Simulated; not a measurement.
# Mg2In2, a composed functional: a self-consistent calculation at fixed positions

Program: an electronic-structure code (development build), plane waves with its own PAW datasets. The cell is strained, with displaced atoms. It was generated, and needn't be a real material.

## Input

Lengths are in Å, energies in eV and positions fractional. Keys for the starting density, mixing and convergence are left out.

```yaml
crystal:
  lattice:
    - [4.664412, -0.045371, 0.001525]
    - [-0.045371, 4.495624, -0.032177]
    - [0.001463, -0.030856, 4.421748]
  atoms:
    - { symbol: Mg, position: [0.004601, 0.467766, 0.507626] }
    - { symbol: Mg, position: [0.511574, 0.027629, 0.496553] }
    - { symbol: In, position: [0.978062, 0.998445, 0.978527] }
    - { symbol: In, position: [0.489143, 0.513521, 0.007798] }
kpoints:
  mp_grid: { grid: [4, 4, 4], shift: [0.0, 0.0, 0.0] }
magnetization:
  spin_polarized: false
scf:
  occupations: { method: fermi_dirac }
  lower_state_search: "off"
hamiltonian:
  pseudopotentials: { kind: paw }
  xc:
    exchange: { pbe: { weight: 1.0, kappa: 0.735, mu: 0.1262 } }
    correlation: lyp
basis:
  ecutwfc: 420
```

## Result

- Free energy: -14851.3360 eV per cell, -3712.8340 eV per atom (its zero depends on the PAW datasets)
- Energy extrapolated to zero smearing: -14851.3027 eV per cell
- Valence electrons: 46
- k-points at the start of the run: 36
- Spin: not polarised

Electrons near each atom are the smooth valence density's integral over a sphere (radii in Å: Mg 1.40, In 1.40). The spheres may overlap, only waves up to 11 Å⁻¹ are summed, and the values aren't ionic charges.

| Atom | Electrons |
|---|---|
| Mg 1 | 8.87 |
| Mg 2 | 8.87 |
| In 3 | 11.51 |
| In 4 | 11.51 |

Long-wave Fourier components of the smooth valence density, as the integral over the cell of the density times exp(-iG·r), in electrons:

| h k l | d, Å | Re | Im |
|---|---|---|---|
| 1 0 0 | 4.664 | -0.05 | 1.07 |
| 0 1 0 | 4.495 | 0.08 | -2.17 |
| 0 0 1 | 4.421 | 3.21 | 1.06 |
| 1 -1 0 | 3.269 | 1.70 | 3.24 |
| 1 0 1 | 3.209 | -0.28 | 2.19 |
| 1 0 -1 | 3.208 | 0.03 | -1.76 |
| 1 1 0 | 3.205 | 1.75 | 1.57 |
| 0 1 -1 | 3.175 | -0.15 | 2.52 |
| 0 1 1 | 3.130 | -0.01 | 4.41 |
| 1 -1 1 | 2.642 | 26.1 | 1.39 |
| 1 -1 -1 | 2.615 | 26.1 | 0.59 |
| 1 1 -1 | 2.607 | 25.9 | -0.01 |
| 1 1 1 | 2.583 | 25.7 | 0.74 |
| 2 0 0 | 2.332 | 23.7 | 1.08 |

This state isn't known to be the ground state.
